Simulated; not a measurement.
# Zn2Ce2, PBE: a self-consistent calculation at fixed positions

Program: an electronic-structure code (development build), plane waves with its own PAW datasets. The cell matches entry 9008826 of the Crystallography Open Database, at 1.019 times its volume per atom.

## Input

Lengths are in Å, energies in eV and positions fractional. Keys for the starting density, mixing and convergence are left out.

```yaml
crystal:
  lattice:
    - [3.7235126, 3.7235126, 0.0]
    - [3.7235126, -3.7235126, 0.0]
    - [0.0, 0.0, 3.7235126]
  atoms:
    - { symbol: Zn, position: [0.0, 0.0, 0.0] }
    - { symbol: Zn, position: [0.5, 0.5, 0.0] }
    - { symbol: Ce, position: [0.0, 0.5, 0.5], spin: 1.0 }
    - { symbol: Ce, position: [0.5, 0.0, 0.5], spin: -1.0 }
kpoints:
  mp_grid: { grid: [4, 4, 5], shift: [0.5, 0.5, 0.5] }
magnetization:
  spin_polarized: true
scf:
  occupations: { method: fermi_dirac, width: 0.0132 }
  lower_state_search: "off"
hamiltonian:
  pseudopotentials: { kind: paw }
  xc: pbe
basis:
  ecutwfc: 420
```

## Result

- Free energy: -19789.9469 eV per cell, -4947.4867 eV per atom (its zero depends on the PAW datasets)
- Energy extrapolated to zero smearing: -19789.9462 eV per cell
- Valence electrons: 48
- k-points at the start of the run: 9
- Spin: collinear
- Total spin moment of the cell: about 0.0 μB

Electrons near each atom are the smooth valence density's integral over a sphere (radii in Å: Zn 1.40, Ce 1.40). The spheres may overlap, only waves up to 11 Å⁻¹ are summed, and the values aren't ionic charges. The spin moments are the program's own, from other spheres that don't overlap.

| Atom | Electrons | Spin moment, μB |
|---|---|---|
| Zn 1 | 11.21 | 0.00 |
| Zn 2 | 11.21 | 0.00 |
| Ce 3 | 9.34 | 0.83 |
| Ce 4 | 9.34 | -0.83 |

Long-wave Fourier components of the smooth valence density, as its integral over the cell times exp(-iG·r), in electrons:

| h k l | d, Å | Re | Im |
|---|---|---|---|
| 1 -1 0 | 3.724 | 6.46 | 0.00 |
| 0 0 1 | 3.724 | 6.47 | 0.00 |
| 1 1 0 | 3.724 | 6.46 | 0.00 |
| 0 2 0 | 2.633 | 22.6 | 0.00 |
| 1 -1 1 | 2.633 | 22.6 | 0.00 |
| 1 -1 -1 | 2.633 | 22.6 | 0.00 |
| 1 1 1 | 2.633 | 22.6 | 0.00 |
| 1 1 -1 | 2.633 | 22.6 | 0.00 |
| 2 0 0 | 2.633 | 22.6 | 0.00 |
| 0 2 1 | 2.150 | 9.10 | 0.00 |
| 0 2 -1 | 2.150 | 9.10 | 0.00 |
| 2 0 1 | 2.150 | 9.10 | 0.00 |
| 2 0 -1 | 2.150 | 9.10 | 0.00 |
| 2 -2 0 | 1.862 | 14.1 | 0.00 |

This state isn't known to be the ground state. An open f shell has many self-consistent states, and a run often ends in a higher one.
